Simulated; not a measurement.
# Te6, r2SCAN: a self-consistent calculation at fixed positions

Program: an electronic-structure code (development build), plane waves with its own PAW datasets. The cell is strained, with displaced atoms. It was generated, and needn't be a real material.

## Input

Lengths are in Å, energies in eV and positions fractional. Keys for the starting density, mixing and convergence are left out.

```yaml
crystal:
  lattice:
    - [6.224539, 3.800954, 0.194135]
    - [-2.278382, 4.153488, -0.050538]
    - [0.162733, 0.016328, 5.54076]
  atoms:
    - { symbol: Te, position: [0.1457, 0.871744, 0.337983] }
    - { symbol: Te, position: [0.621979, 0.368143, 0.371807] }
    - { symbol: Te, position: [0.00738, 0.23475, 0.651894] }
    - { symbol: Te, position: [0.492608, 0.702237, 0.67384] }
    - { symbol: Te, position: [0.380863, 0.383803, 0.96812] }
    - { symbol: Te, position: [0.858221, 0.887114, 0.968168] }
kpoints:
  mp_grid: { grid: [3, 4, 3], shift: [0.0, 0.5, 0.5] }
magnetization:
  spin_polarized: false
scf:
  occupations: { method: fermi_dirac }
  lower_state_search: "off"
hamiltonian:
  pseudopotentials: { kind: paw }
  xc: r2scan
basis:
  ecutwfc: 500
```

## Result

- Free energy: -41966.1668 eV per cell, -6994.3611 eV per atom (its zero depends on the PAW datasets)
- Energy extrapolated to zero smearing: -41966.1465 eV per cell
- Valence electrons: 96
- k-points at the start of the run: 18
- Spin: not polarised

Electrons near each atom are the smooth valence density's integral over a sphere (radii in Å: Te 1.40). The spheres may overlap, only waves up to 11 Å⁻¹ are summed, and the values aren't ionic charges.

| Atom | Electrons |
|---|---|
| Te 1 | 14.13 |
| Te 2 | 14.26 |
| Te 3 | 14.17 |
| Te 4 | 14.46 |
| Te 5 | 14.29 |
| Te 6 | 14.08 |

Long-wave Fourier components of the smooth valence density, as its integral over the cell times exp(-iG·r), in electrons:

| h k l | d, Å | Re | Im |
|---|---|---|---|
| 1 0 0 | 7.277 | -3.06 | -1.35 |
| 0 0 1 | 5.534 | -3.88 | 6.95 |
| 0 1 0 | 4.731 | -2.13 | -0.92 |
| 1 0 1 | 4.525 | -1.88 | -0.17 |
| 1 0 -1 | 4.294 | 0.88 | 2.02 |
| 1 1 0 | 4.055 | 28.2 | 0.23 |
| 1 -1 0 | 3.883 | 24.8 | 1.75 |
| 0 1 -1 | 3.641 | 1.63 | 5.77 |
| 2 0 0 | 3.639 | 17.7 | 0.10 |
| 0 1 1 | 3.553 | 2.63 | -0.35 |
| 1 1 1 | 3.285 | -1.44 | 17.8 |
| 1 1 -1 | 3.257 | -25.4 | 42.1 |
| 1 -1 1 | 3.255 | -14.2 | 12.8 |
| 2 0 1 | 3.119 | -29.1 | 48.5 |

This state isn't known to be the ground state.
